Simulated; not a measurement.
# Pd2Mg2, PBE with spin-orbit coupling: a self-consistent calculation at fixed positions

Program: an electronic-structure code (development build), plane waves with its own PAW datasets. The cell is strained, with displaced atoms. It was generated, and needn't be a real material.

## Input

Lengths are in Å, energies in eV and positions fractional. Keys for the starting density, mixing and convergence are left out.

```yaml
crystal:
  lattice:
    - [3.025005, -0.002878, -3.023294]
    - [-0.009861, 3.049491, -0.006984]
    - [3.04224, -0.016845, 3.040529]
  atoms:
    - { symbol: Pd, position: [0.997316, 0.53895, 0.496572], spin: 1, spin_axis: [0.7073, -0.00392, 0.7069] }
    - { symbol: Pd, position: [0.495405, 0.5096, 0.008599], spin: 1, spin_axis: [0.7073, -0.00392, 0.7069] }
    - { symbol: Mg, position: [0.001979, 0.993825, 0.002527] }
    - { symbol: Mg, position: [0.531177, 0.007423, 0.525116] }
kpoints:
  mp_grid: { grid: [4, 6, 4], shift: [0.0, 0.5, 0.5] }
magnetization:
  noncollinear: true
  spin_orbit: true
scf:
  occupations: { method: cold, width: 0.1497 }
hamiltonian:
  pseudopotentials: { kind: paw_fr }
  xc: pbe
basis:
  ecutwfc: 420
```

## Result

- Free energy: -17799.7790 eV per cell, -4449.9448 eV per atom (its zero depends on the PAW datasets)
- Energy extrapolated to zero smearing: -17799.7760 eV per cell
- Valence electrons: 56
- k-points at the start of the run: 96
- Spin: spinor wavefunctions, with every site's spin moment under 0.01 μB

Electrons near each atom are the smooth valence density's integral over a sphere (radii in Å: Pd 1.40, Mg 1.40). The spheres may overlap, only waves up to 11 Å⁻¹ are summed, and the values aren't ionic charges.

| Atom | Electrons |
|---|---|
| Pd 1 | 17.52 |
| Pd 2 | 17.52 |
| Mg 3 | 9.49 |
| Mg 4 | 9.52 |

Long-wave Fourier components of the smooth valence density, as its integral over the cell times exp(-iG·r), in electrons:

| h k l | d, Å | Re | Im |
|---|---|---|---|
| 0 0 1 | 4.301 | 0.08 | 0.08 |
| 1 0 0 | 4.277 | 0.16 | 1.34 |
| 0 1 0 | 3.049 | -8.91 | 3.55 |
| 1 0 1 | 3.034 | -9.63 | -2.87 |
| 1 0 -1 | 3.032 | -9.16 | -1.18 |
| 0 1 -1 | 2.497 | -0.32 | -2.88 |
| 1 -1 0 | 2.485 | 0.36 | -1.04 |
| 1 1 0 | 2.481 | 0.43 | 3.63 |
| 0 1 1 | 2.478 | -0.05 | 0.41 |
| 1 -1 1 | 2.158 | 27.8 | 0.37 |
| 1 1 -1 | 2.155 | 28.1 | -2.09 |
| 0 0 2 | 2.151 | 28.0 | -2.58 |
| 1 -1 -1 | 2.145 | 27.9 | 2.94 |
| 1 1 1 | 2.144 | 27.6 | -4.63 |

This state isn't known to be the ground state.
